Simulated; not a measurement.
# Ga2Ag2Te4, a composed functional: a self-consistent calculation at fixed positions

Program: an electronic-structure code (development build), plane waves with its own PAW datasets. The cell is a crystal's, with a point defect. It was generated, and needn't be a real material.

## Input

Lengths are in Å, energies in eV and positions fractional. Keys for the starting density, mixing and convergence are left out.

```yaml
crystal:
  lattice:
    - [0.087012, 6.468056, 0.009079]
    - [6.519139, 0.087012, -0.06997]
    - [3.369507, 3.268914, -6.15773]
  atoms:
    - { symbol: Ga, position: [0.978103, 0.981656, 0.001671] }
    - { symbol: Ag, position: [0.780703, 0.26537, 0.491081] }
    - { symbol: Te, position: [0.371889, 0.37926, 0.752458] }
    - { symbol: Te, position: [0.622152, 0.117182, 0.24907] }
    - { symbol: Te, position: [0.887195, 0.876058, 0.748962] }
    - { symbol: Te, position: [0.134429, 0.618299, 0.259937] }
    - { symbol: Ag, position: [0.49226, 0.502122, 0.013701] }
    - { symbol: Ga, position: [0.246411, 0.769787, 0.49194] }
kpoints:
  mp_grid: { grid: [3, 3, 3], shift: [0.0, 0.5, 0.5] }
magnetization:
  spin_polarized: false
scf:
  occupations: { method: fermi_dirac }
  lower_state_search: "off"
hamiltonian:
  pseudopotentials: { kind: paw }
  xc:
    exchange: { pbe: { weight: 1.0, kappa: 0.544, mu: 0.2303 } }
    correlation: lda
basis:
  ecutwfc: 420
```

## Result

- Free energy: -51087.2311 eV per cell, -6385.9039 eV per atom (its zero depends on the PAW datasets)
- Energy extrapolated to zero smearing: -51087.2283 eV per cell
- Valence electrons: 128
- k-points at the start of the run: 14
- Spin: not polarised

Electrons near each atom are the smooth valence density's integral over a sphere (radii in Å: Ga 1.40, Ag 1.40, Te 1.40). The spheres may overlap, only waves up to 11 Å⁻¹ are summed, and the values aren't ionic charges.

| Atom | Electrons |
|---|---|
| Ga 1 | 11.86 |
| Ag 2 | 18.10 |
| Te 3 | 14.08 |
| Te 4 | 14.16 |
| Te 5 | 14.22 |
| Te 6 | 14.19 |
| Ag 7 | 18.11 |
| Ga 8 | 11.92 |

Long-wave Fourier components of the smooth valence density, as the integral over the cell of the density times exp(-iG·r), in electrons:

| h k l | d, Å | Re | Im |
|---|---|---|---|
| 0 0 1 | 6.126 | -0.68 | -3.07 |
| 0 1 1 | 5.806 | -5.17 | 7.12 |
| 1 0 0 | 5.726 | -1.86 | 4.10 |
| 1 0 1 | 5.711 | -9.11 | -1.05 |
| 0 1 0 | 5.702 | -5.79 | -3.59 |
| 1 1 1 | 4.653 | 0.05 | 7.16 |
| 1 -1 0 | 4.529 | 0.18 | 2.50 |
| 1 1 2 | 3.729 | 46.4 | -46.5 |
| 1 1 0 | 3.682 | 48.1 | 41.8 |
| 1 -1 -1 | 3.673 | 47.2 | -42.7 |
| 1 -1 1 | 3.612 | 50.4 | 44.4 |
| 0 1 2 | 3.495 | -4.27 | -2.32 |
| 1 0 -1 | 3.458 | -8.18 | -5.18 |
| 1 0 2 | 3.448 | -0.54 | 8.93 |

This state isn't known to be the ground state.
